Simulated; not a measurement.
# TeSm, r2SCAN: a self-consistent calculation at fixed positions

Program: an electronic-structure code (development build), plane waves with its own PAW datasets. The cell is a known structure type with other elements put in, at an estimated volume. It was generated, and needn't be a real material.

## Input

Lengths are in Å, energies in eV and positions fractional. Keys for the starting density, mixing and convergence are left out.

```yaml
crystal:
  lattice:
    - [0.0, 3.168218, 3.168218]
    - [3.168218, 0.0, 3.168218]
    - [3.168218, 3.168218, 0.0]
  atoms:
    - { symbol: Te, position: [0.5, 0.5, 0.5] }
    - { symbol: Sm, position: [0.0, 0.0, 0.0] }
kpoints:
  mp_grid: { grid: [5, 5, 5], shift: [0.0, 0.0, 0.0] }
magnetization:
  spin_polarized: false
scf:
  occupations: { method: tetrahedron }
hamiltonian:
  pseudopotentials: { kind: paw }
  xc: r2scan
basis:
  ecutwfc: 500
```

## Result

- Free energy: -15251.6642 eV per cell, -7625.8321 eV per atom (its zero depends on the PAW datasets)
- Valence electrons: 32
- k-points at the start of the run: 63 (the crystal's symmetry wasn't imposed)
- Spin: not polarised

Electrons near each atom are the smooth valence density's integral over a sphere (radii in Å: Te 1.40, Sm 1.40). The spheres may overlap, only waves up to 11 Å⁻¹ are summed, and the values aren't ionic charges.

| Atom | Electrons |
|---|---|
| Te 1 | 14.30 |
| Sm 2 | 13.72 |

Long-wave Fourier components of the smooth valence density, as its integral over the cell times exp(-iG·r), in electrons:

| h k l | d, Å | Re | Im |
|---|---|---|---|
| 0 0 1 | 3.658 | -0.75 | 0.00 |
| 0 1 0 | 3.658 | -0.75 | 0.00 |
| 1 0 0 | 3.658 | -0.75 | 0.00 |
| 1 1 1 | 3.658 | -0.75 | 0.00 |
| 0 1 1 | 3.168 | 19.0 | 0.00 |
| 1 0 1 | 3.168 | 19.0 | 0.00 |
| 1 1 0 | 3.168 | 19.0 | 0.00 |
| 0 1 -1 | 2.240 | 13.1 | 0.00 |
| 1 0 -1 | 2.240 | 13.1 | 0.00 |
| 1 1 2 | 2.240 | 13.1 | 0.00 |
| 1 2 1 | 2.240 | 13.1 | 0.00 |
| 1 -1 0 | 2.240 | 13.1 | 0.00 |
| 2 1 1 | 2.240 | 13.1 | 0.00 |
| 1 1 -1 | 1.911 | -0.74 | 0.00 |

This state isn't known to be the ground state.
